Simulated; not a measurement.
# Si2Al2Sr3, PBE: a self-consistent calculation at fixed positions

Program: an electronic-structure code (development build), plane waves with its own PAW datasets. The cell is disordered. It was generated, and needn't be a real material.

## Input

Lengths are in Å, energies in eV and positions fractional. Keys for the starting density, mixing and convergence are left out.

```yaml
crystal:
  lattice:
    - [5.575243, -0.256947, 0.641436]
    - [-0.664677, 6.442927, 0.526271]
    - [0.05006, -0.224854, 5.670476]
  atoms:
    - { symbol: Si, position: [0.108517, 0.646503, 0.01364] }
    - { symbol: Si, position: [0.332039, 0.37516, 0.117687] }
    - { symbol: Al, position: [0.307595, 0.001225, 0.092093] }
    - { symbol: Al, position: [0.514063, 0.251791, 0.717093] }
    - { symbol: Sr, position: [0.664533, 0.737312, 0.855897] }
    - { symbol: Sr, position: [0.796974, 0.236659, 0.213517] }
    - { symbol: Sr, position: [0.20699, 0.660053, 0.499335] }
kpoints:
  mp_grid: { grid: [3, 3, 3], shift: [0.5, 0.5, 0.5] }
magnetization:
  spin_polarized: false
scf:
  occupations: { method: fermi_dirac }
  lower_state_search: "off"
hamiltonian:
  pseudopotentials: { kind: paw }
  xc: pbe
basis:
  ecutwfc: 420
```

## Result

- Free energy: -12978.7545 eV per cell, -1854.1078 eV per atom (its zero depends on the PAW datasets)
- Energy extrapolated to zero smearing: -12978.7085 eV per cell
- Valence electrons: 44
- k-points at the start of the run: 14
- Spin: not polarised

Electrons near each atom are the smooth valence density's integral over a sphere (radii in Å: Si 1.40, Al 1.40, Sr 1.40). The spheres may overlap, only waves up to 11 Å⁻¹ are summed, and the values aren't ionic charges.

| Atom | Electrons |
|---|---|
| Si 1 | 3.46 |
| Si 2 | 3.46 |
| Al 3 | 2.18 |
| Al 4 | 1.92 |
| Sr 5 | 8.15 |
| Sr 6 | 8.12 |
| Sr 7 | 8.15 |

Long-wave Fourier components of the smooth valence density, as its integral over the cell times exp(-iG·r), in electrons:

| h k l | d, Å | Re | Im |
|---|---|---|---|
| 0 1 0 | 6.426 | -6.34 | 4.90 |
| 0 0 1 | 5.621 | 5.17 | -2.87 |
| 1 0 0 | 5.516 | -1.53 | 0.53 |
| 1 -1 0 | 4.519 | -7.46 | 4.45 |
| 0 1 1 | 4.360 | -9.10 | -2.44 |
| 1 0 1 | 4.225 | -3.07 | 2.34 |
| 0 1 -1 | 4.112 | 12.4 | -1.39 |
| 1 1 0 | 3.916 | 4.23 | 3.57 |
| 1 0 -1 | 3.701 | -2.01 | 11.0 |
| 1 -1 1 | 3.642 | 7.35 | 7.93 |
| 1 1 1 | 3.428 | -4.40 | -12.2 |
| 1 -1 -1 | 3.413 | 5.57 | -7.93 |
| 0 2 0 | 3.213 | -12.2 | -6.19 |
| 1 1 -1 | 3.034 | -6.22 | 3.11 |

This state isn't known to be the ground state.
